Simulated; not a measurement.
# Au4Cr4S8, PBE: a self-consistent calculation at fixed positions

Program: an electronic-structure code (development build), plane waves with its own PAW datasets. The cell is strained, with displaced atoms. It was generated, and needn't be a real material.

## Input

Lengths are in Å, energies in eV and positions fractional. Keys for the starting density, mixing and convergence are left out.

```yaml
crystal:
  lattice:
    - [5.403412, 3.089783, -0.008402]
    - [-3.632186, 6.231373, -0.008248]
    - [-1.81301, 1.030556, 7.431949]
  atoms:
    - { symbol: Au, position: [0.420829, 0.885267, 0.481129] }
    - { symbol: Au, position: [0.386705, 0.351018, 0.533625] }
    - { symbol: Au, position: [0.930068, 0.121664, 0.498926] }
    - { symbol: Au, position: [0.907178, 0.591513, 0.499671] }
    - { symbol: Cr, position: [0.154583, 0.267849, 0.002817] }
    - { symbol: Cr, position: [0.191456, 0.757243, 0.960948] }
    - { symbol: Cr, position: [0.672355, 0.974569, 0.002064] }
    - { symbol: Cr, position: [0.685898, 0.497386, 0.001327] }
    - { symbol: S, position: [0.476742, 0.775791, 0.833599] }
    - { symbol: S, position: [0.514711, 0.264819, 0.845955] }
    - { symbol: S, position: [0.020008, 0.048895, 0.813036] }
    - { symbol: S, position: [0.963588, 0.561861, 0.828069] }
    - { symbol: S, position: [0.377543, 0.461653, 0.182347] }
    - { symbol: S, position: [0.355723, 0.948566, 0.169584] }
    - { symbol: S, position: [0.830625, 0.215017, 0.18904] }
    - { symbol: S, position: [0.853102, 0.680073, 0.204538] }
kpoints:
  mp_grid: { grid: [3, 3, 3], shift: [0.5, 0.0, 0.0] }
magnetization:
  spin_polarized: false
scf:
  occupations: { method: fermi_dirac }
  lower_state_search: "off"
hamiltonian:
  pseudopotentials: { kind: paw }
  xc: pbe
basis:
  ecutwfc: 420
```

## Result

- Free energy: -73326.2598 eV per cell, -4582.8912 eV per atom (its zero depends on the PAW datasets)
- Energy extrapolated to zero smearing: -73325.9029 eV per cell
- Valence electrons: 180
- k-points at the start of the run: 14
- Spin: not polarised

Electrons near each atom are the smooth valence density's integral over a sphere (radii in Å: Au 1.40, Cr 1.40, S 1.32). The spheres may overlap, only waves up to 11 Å⁻¹ are summed, and the values aren't ionic charges.

| Atom | Electrons |
|---|---|
| Au 1 | 17.72 |
| Au 2 | 17.68 |
| Au 3 | 17.82 |
| Au 4 | 17.86 |
| Cr 5 | 13.07 |
| Cr 6 | 13.57 |
| Cr 7 | 13.24 |
| Cr 8 | 13.52 |
| S 9 | 5.50 |
| S 10 | 5.40 |
| S 11 | 5.39 |
| S 12 | 5.47 |
| S 13 | 5.24 |
| S 14 | 5.36 |
| S 15 | 5.39 |
| S 16 | 5.46 |

Long-wave Fourier components of the smooth valence density, as its integral over the cell times exp(-iG·r), in electrons:

| h k l | d, Å | Re | Im |
|---|---|---|---|
| 0 0 1 | 7.433 | 0.21 | 3.08 |
| 0 1 0 | 7.013 | -1.01 | -2.78 |
| 1 0 0 | 6.162 | 1.16 | -0.89 |
| 0 1 1 | 5.825 | -1.35 | 4.19 |
| 1 0 -1 | 5.111 | -8.54 | 1.46 |
| 1 1 0 | 4.687 | -7.66 | -9.14 |
| 0 1 -1 | 4.593 | -2.27 | 6.91 |
| 1 -1 0 | 4.573 | -3.47 | 0.34 |
| 1 0 1 | 4.446 | 1.59 | 3.68 |
| 1 -1 -1 | 4.436 | -4.30 | -1.12 |
| 1 1 1 | 4.055 | 0.63 | 3.27 |
| 1 1 -1 | 3.880 | 10.1 | -2.57 |
| 0 0 2 | 3.716 | 77.2 | 3.77 |
| 0 1 2 | 3.656 | -11.7 | 2.25 |

This state isn't known to be the ground state.
